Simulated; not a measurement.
# Ca8O8, r2SCAN +U: a self-consistent calculation at fixed positions

Program: an electronic-structure code (development build), plane waves with its own PAW datasets. The cell is a crystal's, with a point defect. It was generated, and needn't be a real material.

## Input

Lengths are in Å, energies in eV and positions fractional. Keys for the starting density, mixing and convergence are left out.

```yaml
crystal:
  lattice:
    - [0.0, 4.78575559, 4.78575559]
    - [4.78575559, 0.0, 4.78575559]
    - [4.78575559, 4.78575559, 0.0]
  atoms:
    - { symbol: Ca, position: [0.0, 0.0, 0.0] }
    - { symbol: Ca, position: [0.009956115, 0.009956115, 0.490043885] }
    - { symbol: Ca, position: [0.009956115, 0.490043885, 0.009956115] }
    - { symbol: Ca, position: [0.009956115, 0.490043885, 0.490043885] }
    - { symbol: Ca, position: [0.490043885, 0.009956115, 0.009956115] }
    - { symbol: Ca, position: [0.490043885, 0.009956115, 0.490043885] }
    - { symbol: Ca, position: [0.490043885, 0.490043885, 0.009956115] }
    - { symbol: Ca, position: [0.5, 0.5, 0.5] }
    - { symbol: O, position: [0.25, 0.25, 0.25] }
    - { symbol: O, position: [0.25, 0.25, 0.75] }
    - { symbol: O, position: [0.25, 0.75, 0.25] }
    - { symbol: O, position: [0.25, 0.75, 0.75] }
    - { symbol: O, position: [0.75, 0.25, 0.25] }
    - { symbol: O, position: [0.75, 0.25, 0.75] }
    - { symbol: O, position: [0.75, 0.75, 0.25] }
    - { symbol: O, position: [0.75, 0.75, 0.75], spin: 1.0 }
kpoints:
  mp_grid: { grid: [3, 3, 3], shift: [0.0, 0.0, 0.0] }
magnetization:
  spin_polarized: true
scf:
  occupations: { method: fermi_dirac, width: 0.0456 }
hamiltonian:
  pseudopotentials: { kind: paw }
  xc: r2scan
  hubbard:
    projectors: all-electron-ortho-atomic
    sites: [{ species: O, l: p, u_eff: 8.0 }]
basis:
  ecutwfc: 500
total_charge: 1
```

## Result

- Free energy: -19146.5642 eV per cell, -1196.6603 eV per atom (its zero depends on the PAW datasets)
- Energy extrapolated to zero smearing: -19146.5642 eV per cell
- Valence electrons: 127
- k-points at the start of the run: 14 (the crystal's symmetry wasn't imposed)
- Spin: collinear
- Total spin moment of the cell: about 1.0 μB

Electrons near each atom are the smooth valence density's integral over a sphere (radii in Å: Ca 1.40, O 0.95). The spheres may overlap, only waves up to 11 Å⁻¹ are summed, and the values aren't ionic charges. The spin moments are the program's own, from other spheres that don't overlap.

| Atom | Electrons | Spin moment, μB |
|---|---|---|
| Ca 1 | 8.57 | 0.00 |
| Ca 2 | 8.57 | 0.00 |
| Ca 3 | 8.57 | 0.00 |
| Ca 4 | 8.56 | 0.01 |
| Ca 5 | 8.56 | 0.01 |
| Ca 6 | 8.57 | 0.00 |
| Ca 7 | 8.57 | 0.00 |
| Ca 8 | 8.57 | 0.00 |
| O 9 | 5.86 | 0.00 |
| O 10 | 5.80 | 0.00 |
| O 11 | 5.80 | 0.00 |
| O 12 | 5.80 | 0.00 |
| O 13 | 5.80 | 0.00 |
| O 14 | 5.80 | 0.00 |
| O 15 | 5.80 | 0.00 |
| O 16 | 5.50 | 0.89 |

Long-wave Fourier components of the smooth valence density, as its integral over the cell times exp(-iG·r), in electrons:

| h k l | d, Å | Re | Im |
|---|---|---|---|
| 0 0 1 | 5.526 | 0.00 | -3.29 |
| 0 1 0 | 5.526 | 0.00 | -3.29 |
| 1 0 0 | 5.526 | 0.00 | -3.29 |
| 1 1 1 | 5.526 | 0.00 | 3.29 |
| 0 1 1 | 4.786 | 0.25 | 0.00 |
| 1 0 1 | 4.786 | 0.41 | 0.00 |
| 1 1 0 | 4.786 | 0.41 | 0.00 |
| 0 1 -1 | 3.384 | -0.21 | 0.00 |
| 1 0 -1 | 3.384 | -0.08 | 0.00 |
| 1 1 2 | 3.384 | -0.08 | 0.00 |
| 1 -1 0 | 3.384 | -0.08 | 0.00 |
| 1 2 1 | 3.384 | -0.08 | 0.00 |
| 2 1 1 | 3.384 | -0.21 | 0.00 |
| 0 1 2 | 2.886 | 0.00 | -0.54 |

This state isn't known to be the ground state.
